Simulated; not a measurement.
# SnRb2, r2SCAN with spin-orbit coupling: a self-consistent calculation at fixed positions

Program: an electronic-structure code (development build), plane waves with its own PAW datasets. The cell is a known structure type with other elements put in, at an estimated volume. It was generated, and needn't be a real material.

## Input

Lengths are in Å, energies in eV and positions fractional. Keys for the starting density, mixing and convergence are left out.

```yaml
crystal:
  lattice:
    - [0.0, 3.804086, 3.804086]
    - [3.804086, 0.0, 3.804086]
    - [3.804086, 3.804086, 0.0]
  atoms:
    - { symbol: Sn, position: [0.0, 0.0, 0.0] }
    - { symbol: Rb, position: [0.25, 0.25, 0.25] }
    - { symbol: Rb, position: [0.75, 0.75, 0.75] }
kpoints:
  mp_grid: { grid: [4, 4, 4], shift: [0.0, 0.0, 0.0] }
magnetization:
  noncollinear: true
  spin_orbit: true
scf:
  occupations: { method: fermi_dirac, width: 0.0172 }
hamiltonian:
  pseudopotentials: { kind: paw_fr }
  xc: r2scan
basis:
  ecutwfc: 500
```

## Result

- Free energy: -12574.6876 eV per cell, -4191.5625 eV per atom (its zero depends on the PAW datasets)
- Energy extrapolated to zero smearing: -12574.6837 eV per cell
- Valence electrons: 32
- k-points at the start of the run: 8
- Spin: spinor wavefunctions, with every site's spin moment under 0.01 μB

Electrons near each atom are the smooth valence density's integral over a sphere (radii in Å: Sn 1.40, Rb 1.40). The spheres may overlap, only waves up to 11 Å⁻¹ are summed, and the values aren't ionic charges.

| Atom | Electrons |
|---|---|
| Sn 1 | 12.36 |
| Rb 2 | 7.54 |
| Rb 3 | 7.54 |

Long-wave Fourier components of the smooth valence density, as its integral over the cell times exp(-iG·r), in electrons:

| h k l | d, Å | Re | Im |
|---|---|---|---|
| 0 0 1 | 4.393 | 10.7 | 0.00 |
| 0 1 0 | 4.393 | 10.7 | 0.00 |
| 1 0 0 | 4.393 | 10.7 | 0.00 |
| 1 1 1 | 4.393 | 10.7 | 0.00 |
| 0 1 1 | 3.804 | -0.86 | 0.00 |
| 1 0 1 | 3.804 | -0.86 | 0.00 |
| 1 1 0 | 3.804 | -0.86 | 0.00 |
| 1 1 2 | 2.690 | 14.4 | 0.00 |
| 1 2 1 | 2.690 | 14.4 | 0.00 |
| 1 -1 0 | 2.690 | 14.4 | 0.00 |
| 2 1 1 | 2.690 | 14.4 | 0.00 |
| 0 1 -1 | 2.690 | 14.4 | 0.00 |
| 1 0 -1 | 2.690 | 14.4 | 0.00 |
| 0 1 2 | 2.294 | 6.13 | 0.00 |

A later search on this cell and these settings reached a state 82 meV per atom lower, so the state above isn't the ground state.
